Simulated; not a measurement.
# Mg2Cl3Br, a composed functional: a self-consistent calculation at fixed positions

Program: an electronic-structure code (development build), plane waves with its own PAW datasets. The cell is a crystal's, with a point defect. It was generated, and needn't be a real material.

## Input

Lengths are in Å, energies in eV and positions fractional. Keys for the starting density, mixing and convergence are left out.

```yaml
crystal:
  lattice:
    - [5.513583, 3.184166, 0.002696]
    - [-1.836223, 3.181329, -0.000551]
    - [3.677244, 0.001853, 5.296072]
  atoms:
    - { symbol: Mg, position: [0.999257, 0.876621, 0.954998] }
    - { symbol: Mg, position: [0.527169, 0.498002, 0.925538] }
    - { symbol: Cl, position: [0.291271, 0.333172, 0.649588] }
    - { symbol: Cl, position: [0.760699, 0.785078, 0.751482] }
    - { symbol: Cl, position: [0.217517, 0.116006, 0.190177] }
    - { symbol: Br, position: [0.686968, 0.687209, 0.305562] }
kpoints:
  mp_grid: { grid: [2, 3, 2], shift: [0, 0, 0] }
magnetization:
  spin_polarized: false
scf:
  occupations: { method: fermi_dirac, width: 0.0512 }
hamiltonian:
  pseudopotentials: { kind: paw }
  xc:
    exchange: pbe
    correlation: pbe
    exx: { coeff: 0.109, omega: 0.234 }
basis:
  ecutwfc: 420
```

## Result

The hybrid ran on the mesh above. Its free energy and density were then corrected to a 4×5×4 mesh, by adding the change that a PBE run showed between the two meshes.

- Free energy: -9878.8454 eV per cell, -1646.4742 eV per atom (its zero depends on the PAW datasets)
- Valence electrons: 48
- k-points at the start of the run: 8
- Spin: not polarised

Electrons near each atom are the smooth valence density's integral over a sphere (radii in Å: Mg 1.40, Cl 1.28, Br 1.40). The spheres may overlap, only waves up to 11 Å⁻¹ are summed, and the values aren't ionic charges.

| Atom | Electrons |
|---|---|
| Mg 1 | 9.10 |
| Mg 2 | 9.54 |
| Cl 3 | 6.28 |
| Cl 4 | 6.49 |
| Cl 5 | 6.28 |
| Br 6 | 6.19 |

Long-wave Fourier components of the smooth valence density, as its integral over the cell times exp(-iG·r), in electrons:

| h k l | d, Å | Re | Im |
|---|---|---|---|
| 1 0 1 | 5.459 | 0.37 | -0.43 |
| 1 0 0 | 5.455 | -1.85 | 1.01 |
| 0 0 1 | 5.294 | 12.8 | 6.06 |
| 0 1 -1 | 3.471 | 3.43 | 9.40 |
| 0 1 0 | 3.470 | -1.63 | 6.30 |
| 2 0 1 | 3.183 | 9.91 | 0.96 |
| 1 1 0 | 3.182 | 1.55 | 2.09 |
| 1 -1 1 | 3.181 | 7.67 | -1.88 |
| 1 0 2 | 3.088 | -6.47 | -3.62 |
| 1 0 -1 | 3.086 | 3.68 | 2.31 |
| 2 0 2 | 2.729 | 20.2 | 12.1 |
| 1 -1 2 | 2.728 | 3.44 | 0.93 |
| 1 1 1 | 2.728 | 4.19 | 4.52 |
| 2 0 0 | 2.727 | 2.87 | -3.22 |

This state isn't known to be the ground state.
